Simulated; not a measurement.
# Hg2La2Cs2Se6, PBE: a self-consistent calculation at fixed positions

Program: an electronic-structure code (development build), plane waves with its own PAW datasets. The cell matches entry 4313796 of the Crystallography Open Database, at 1.029 times its volume per atom.

## Input

Lengths are in Å, energies in eV and positions fractional. Keys for the starting density, mixing and convergence are left out.

```yaml
crystal:
  lattice:
    - [4.442478, 0.0, 0.0]
    - [2.221239, -7.939509, 0.0]
    - [0.0, 0.0, -11.514785]
  atoms:
    - { symbol: Hg, position: [0.45581, 0.08838, 0.75] }
    - { symbol: Hg, position: [0.54419, 0.91162, 0.25] }
    - { symbol: La, position: [0.0, 0.0, 0.0] }
    - { symbol: La, position: [0.0, 0.0, 0.5] }
    - { symbol: Cs, position: [0.74254, 0.51492, 0.75] }
    - { symbol: Cs, position: [0.25746, 0.48508, 0.25] }
    - { symbol: Se, position: [0.37349, 0.25302, 0.9474] }
    - { symbol: Se, position: [0.62651, 0.74698, 0.4474] }
    - { symbol: Se, position: [0.62651, 0.74698, 0.0526] }
    - { symbol: Se, position: [0.37349, 0.25302, 0.5526] }
    - { symbol: Se, position: [0.06187, 0.87626, 0.75] }
    - { symbol: Se, position: [0.93813, 0.12374, 0.25] }
kpoints:
  mp_grid: { grid: [4, 3, 2], shift: [0.0, 0.5, 0.5] }
magnetization:
  spin_polarized: false
scf:
  occupations: { method: fermi_dirac }
  lower_state_search: "off"
hamiltonian:
  pseudopotentials: { kind: paw }
  xc: pbe
basis:
  ecutwfc: 420
```

## Result

- Free energy: -84298.7627 eV per cell, -7024.8969 eV per atom (its zero depends on the PAW datasets)
- Energy extrapolated to zero smearing: -84298.7627 eV per cell
- Valence electrons: 176
- k-points at the start of the run: 7
- Spin: not polarised

Electrons near each atom are the smooth valence density's integral over a sphere (radii in Å: Hg 1.40, La 1.40, Cs 1.40, Se 1.40). The spheres may overlap, only waves up to 11 Å⁻¹ are summed, and the values aren't ionic charges.

| Atom | Electrons |
|---|---|
| Hg 1 | 18.61 |
| Hg 2 | 18.61 |
| La 3 | 8.16 |
| La 4 | 8.16 |
| Cs 5 | 6.70 |
| Cs 6 | 6.70 |
| Se 7 | 15.03 |
| Se 8 | 15.03 |
| Se 9 | 15.03 |
| Se 10 | 15.03 |
| Se 11 | 15.05 |
| Se 12 | 15.05 |

Long-wave Fourier components of the smooth valence density, as its integral over the cell times exp(-iG·r), in electrons:

| h k l | d, Å | Re | Im |
|---|---|---|---|
| 0 1 0 | 7.939 | 55.3 | 0.00 |
| 0 1 1 | 6.536 | 16.1 | 0.00 |
| 0 1 -1 | 6.536 | -16.1 | 0.00 |
| 0 0 2 | 5.757 | -14.8 | 0.00 |
| 0 1 2 | 4.661 | -23.0 | 0.00 |
| 0 1 -2 | 4.661 | -23.0 | 0.00 |
| 1 0 0 | 4.278 | -30.4 | 0.00 |
| 1 1 0 | 4.278 | -30.4 | 0.00 |
| 1 0 1 | 4.010 | 20.5 | 0.00 |
| 1 0 -1 | 4.010 | -20.5 | 0.00 |
| 1 1 1 | 4.010 | -20.5 | 0.00 |
| 1 1 -1 | 4.010 | 20.5 | 0.00 |
| 0 2 0 | 3.970 | -16.4 | 0.00 |
| 0 2 1 | 3.753 | 2.21 | 0.00 |

This state isn't known to be the ground state.
